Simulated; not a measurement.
# In2F2O4, LDA: a self-consistent calculation at fixed positions

Program: an electronic-structure code (development build), plane waves with its own PAW datasets. The cell is a known structure type with other elements put in, at an estimated volume. It was generated, and needn't be a real material.

## Input

Lengths are in Å, energies in eV and positions fractional. Keys for the starting density, mixing and convergence are left out.

```yaml
crystal:
  lattice:
    - [0.0, 4.332926, 0.0]
    - [4.332926, 0.0, 0.0]
    - [2.166463, 2.166463, -4.625878]
  atoms:
    - { symbol: In, position: [0.0, 0.0, 0.0] }
    - { symbol: In, position: [0.75, 0.25, 0.5] }
    - { symbol: F, position: [0.5, 0.5, 0.0] }
    - { symbol: F, position: [0.25, 0.75, 0.5] }
    - { symbol: O, position: [0.25, 0.25, 0.5] }
    - { symbol: O, position: [0.0, 0.5, 0.0] }
    - { symbol: O, position: [0.5, 0.0, 0.0] }
    - { symbol: O, position: [0.75, 0.75, 0.5] }
kpoints:
  mp_grid: { grid: [5, 5, 4], shift: [0.0, 0.0, 0.0] }
magnetization:
  spin_polarized: false
scf:
  occupations: { method: fermi_dirac }
  lower_state_search: "off"
hamiltonian:
  pseudopotentials: { kind: paw }
  xc: lda
basis:
  ecutwfc: 420
```

## Result

- Free energy: -14710.9221 eV per cell, -1838.8653 eV per atom (its zero depends on the PAW datasets)
- Energy extrapolated to zero smearing: -14710.8381 eV per cell
- Valence electrons: 64
- k-points at the start of the run: 33
- Spin: not polarised

Electrons near each atom are the smooth valence density's integral over a sphere (radii in Å: In 1.40, F 0.96, O 0.95). The spheres may overlap, only waves up to 11 Å⁻¹ are summed, and the values aren't ionic charges.

| Atom | Electrons |
|---|---|
| In 1 | 11.58 |
| In 2 | 11.58 |
| F 3 | 6.44 |
| F 4 | 6.44 |
| O 5 | 5.46 |
| O 6 | 5.46 |
| O 7 | 5.46 |
| O 8 | 5.46 |

Long-wave Fourier components of the smooth valence density, as its integral over the cell times exp(-iG·r), in electrons:

| h k l | d, Å | Re | Im |
|---|---|---|---|
| 0 1 0 | 3.924 | 3.03 | -3.03 |
| 0 1 1 | 3.924 | 3.03 | 3.03 |
| 1 0 0 | 3.924 | 3.03 | 3.03 |
| 1 0 1 | 3.924 | 3.03 | -3.03 |
| 1 1 0 | 2.554 | 7.14 | 0.00 |
| 1 1 2 | 2.554 | 7.14 | 0.00 |
| 1 -1 1 | 2.554 | 7.14 | 0.00 |
| 1 -1 -1 | 2.554 | 7.14 | 0.00 |
| 0 1 2 | 2.513 | 1.60 | -1.60 |
| 0 1 -1 | 2.513 | 1.60 | 1.60 |
| 1 0 2 | 2.513 | 1.60 | 1.60 |
| 1 0 -1 | 2.513 | 1.60 | -1.60 |
| 0 0 2 | 2.313 | 34.3 | 0.00 |
| 0 2 1 | 2.167 | 32.5 | 0.00 |

This state isn't known to be the ground state.
